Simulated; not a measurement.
# Hg2O4ISm, PBE: a self-consistent calculation at fixed positions

Program: an electronic-structure code (development build), plane waves with its own PAW datasets. The cell is a known structure type with other elements put in, then strained and with its atoms displaced. It was generated, and needn't be a real material.

## Input

Lengths are in Å, energies in eV and positions fractional. Keys for the starting density, mixing and convergence are left out.

```yaml
crystal:
  lattice:
    - [3.719237, 0.029435, 0.20619]
    - [0.029435, 3.759055, -0.068028]
    - [0.5024, -0.165756, 9.392841]
  atoms:
    - { symbol: Hg, position: [0.518309, 0.484933, 0.731934] }
    - { symbol: Hg, position: [0.483422, 0.494179, 0.278994] }
    - { symbol: O, position: [0.431038, 0.012311, 0.866726] }
    - { symbol: O, position: [0.001328, 0.518904, 0.849912] }
    - { symbol: O, position: [0.461639, 0.000122, 0.15152] }
    - { symbol: O, position: [0.000594, 0.520051, 0.133946] }
    - { symbol: I, position: [0.01562, 0.012024, 0.500653] }
    - { symbol: Sm, position: [0.956576, 0.015148, 0.01384] }
kpoints:
  mp_grid: { grid: [5, 5, 2], shift: [0.5, 0.0, 0.0] }
magnetization:
  spin_polarized: false
scf:
  occupations: { method: fermi_dirac }
  lower_state_search: "off"
hamiltonian:
  pseudopotentials: { kind: paw }
  xc: pbe
basis:
  ecutwfc: 420
```

## Result

- Free energy: -45647.0619 eV per cell, -5705.8827 eV per atom (its zero depends on the PAW datasets)
- Energy extrapolated to zero smearing: -45646.7665 eV per cell
- Valence electrons: 97
- k-points at the start of the run: 26
- Spin: not polarised

Electrons near each atom are the smooth valence density's integral over a sphere (radii in Å: Hg 1.40, O 0.95, I 1.40, Sm 1.40). The spheres may overlap, only waves up to 11 Å⁻¹ are summed, and the values aren't ionic charges.

| Atom | Electrons |
|---|---|
| Hg 1 | 18.59 |
| Hg 2 | 18.53 |
| O 3 | 5.60 |
| O 4 | 5.58 |
| O 5 | 5.63 |
| O 6 | 5.64 |
| I 7 | 15.04 |
| Sm 8 | 14.02 |

Long-wave Fourier components of the smooth valence density, as its integral over the cell times exp(-iG·r), in electrons:

| h k l | d, Å | Re | Im |
|---|---|---|---|
| 0 0 1 | 9.346 | 7.82 | -1.06 |
| 0 0 2 | 4.673 | -10.3 | -0.02 |
| 0 1 0 | 3.757 | -6.66 | -2.97 |
| 1 0 0 | 3.703 | -6.32 | -1.58 |
| 1 0 1 | 3.578 | 0.51 | 1.77 |
| 0 1 -1 | 3.531 | 1.61 | 2.21 |
| 0 1 1 | 3.442 | 3.53 | -0.85 |
| 1 0 -1 | 3.320 | 4.69 | 1.68 |
| 0 0 3 | 3.115 | -6.92 | -3.18 |
| 1 0 2 | 3.070 | 44.7 | -1.64 |
| 0 1 -2 | 2.982 | 41.8 | 2.58 |
| 0 1 2 | 2.876 | 40.8 | -2.87 |
| 1 0 -2 | 2.759 | 36.9 | 4.53 |
| 1 1 0 | 2.662 | 22.6 | -0.23 |

This state isn't known to be the ground state.
